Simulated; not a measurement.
# Tl2Ca3Cl2O5, r2SCAN: a self-consistent calculation at fixed positions

Program: an electronic-structure code (development build), plane waves with its own PAW datasets. The cell is a known structure type with other elements put in, then strained and with its atoms displaced. It was generated, and needn't be a real material.

## Input

Lengths are in Å, energies in eV and positions fractional. Keys for the starting density, mixing and convergence are left out.

```yaml
crystal:
  lattice:
    - [-0.053988, 4.255208, 0.040362]
    - [4.109918, -0.053988, -0.068945]
    - [2.228997, 1.982923, -11.949275]
  atoms:
    - { symbol: Tl, position: [0.567911, 0.585299, 0.83719] }
    - { symbol: Tl, position: [0.402323, 0.40782, 0.165571] }
    - { symbol: Ca, position: [0.983229, 0.008229, 0.991998] }
    - { symbol: Ca, position: [0.160373, 0.164589, 0.662291] }
    - { symbol: Ca, position: [0.847907, 0.792931, 0.324987] }
    - { symbol: Cl, position: [0.721759, 0.729835, 0.576301] }
    - { symbol: Cl, position: [0.292608, 0.277443, 0.412876] }
    - { symbol: O, position: [0.482777, 0.508065, 0.002865] }
    - { symbol: O, position: [0.601501, 0.100939, 0.816966] }
    - { symbol: O, position: [0.07268, 0.58582, 0.819232] }
    - { symbol: O, position: [0.428382, 0.890694, 0.174135] }
    - { symbol: O, position: [0.926345, 0.421366, 0.177594] }
kpoints:
  mp_grid: { grid: [4, 5, 2], shift: [0.0, 0.0, 0.5] }
magnetization:
  spin_polarized: false
scf:
  occupations: { method: fermi_dirac }
  lower_state_search: "off"
hamiltonian:
  pseudopotentials: { kind: paw }
  xc: r2scan
basis:
  ecutwfc: 500
```

## Result

- Free energy: -33399.1101 eV per cell, -2783.2592 eV per atom (its zero depends on the PAW datasets)
- Energy extrapolated to zero smearing: -33399.0983 eV per cell
- Valence electrons: 100
- k-points at the start of the run: 20
- Spin: not polarised

Electrons near each atom are the smooth valence density's integral over a sphere (radii in Å: Tl 1.40, Ca 1.40, Cl 1.28, O 0.95). The spheres may overlap, only waves up to 11 Å⁻¹ are summed, and the values aren't ionic charges.

| Atom | Electrons |
|---|---|
| Tl 1 | 11.81 |
| Tl 2 | 11.93 |
| Ca 3 | 8.18 |
| Ca 4 | 8.23 |
| Ca 5 | 8.26 |
| Cl 6 | 6.24 |
| Cl 7 | 6.25 |
| O 8 | 5.82 |
| O 9 | 5.70 |
| O 10 | 5.66 |
| O 11 | 5.71 |
| O 12 | 5.68 |

Long-wave Fourier components of the smooth valence density, as its integral over the cell times exp(-iG·r), in electrons:

| h k l | d, Å | Re | Im |
|---|---|---|---|
| 0 0 1 | 11.928 | 17.5 | -0.32 |
| 0 0 2 | 5.964 | -13.1 | -0.01 |
| 1 0 0 | 4.201 | -8.03 | -0.49 |
| 1 0 1 | 4.174 | -11.2 | 0.09 |
| 0 1 1 | 4.070 | -8.72 | 2.18 |
| 0 1 0 | 4.025 | -10.5 | 0.78 |
| 0 0 3 | 3.976 | -13.0 | 1.61 |
| 1 0 -1 | 3.780 | -4.97 | -0.07 |
| 1 0 2 | 3.722 | -6.52 | 0.26 |
| 0 1 2 | 3.700 | -3.74 | -1.68 |
| 0 1 -1 | 3.601 | -6.99 | -1.99 |
| 1 0 -2 | 3.205 | 11.2 | -0.16 |
| 0 1 3 | 3.165 | 10.1 | 0.60 |
| 1 0 3 | 3.146 | 11.5 | 1.79 |

This state isn't known to be the ground state.
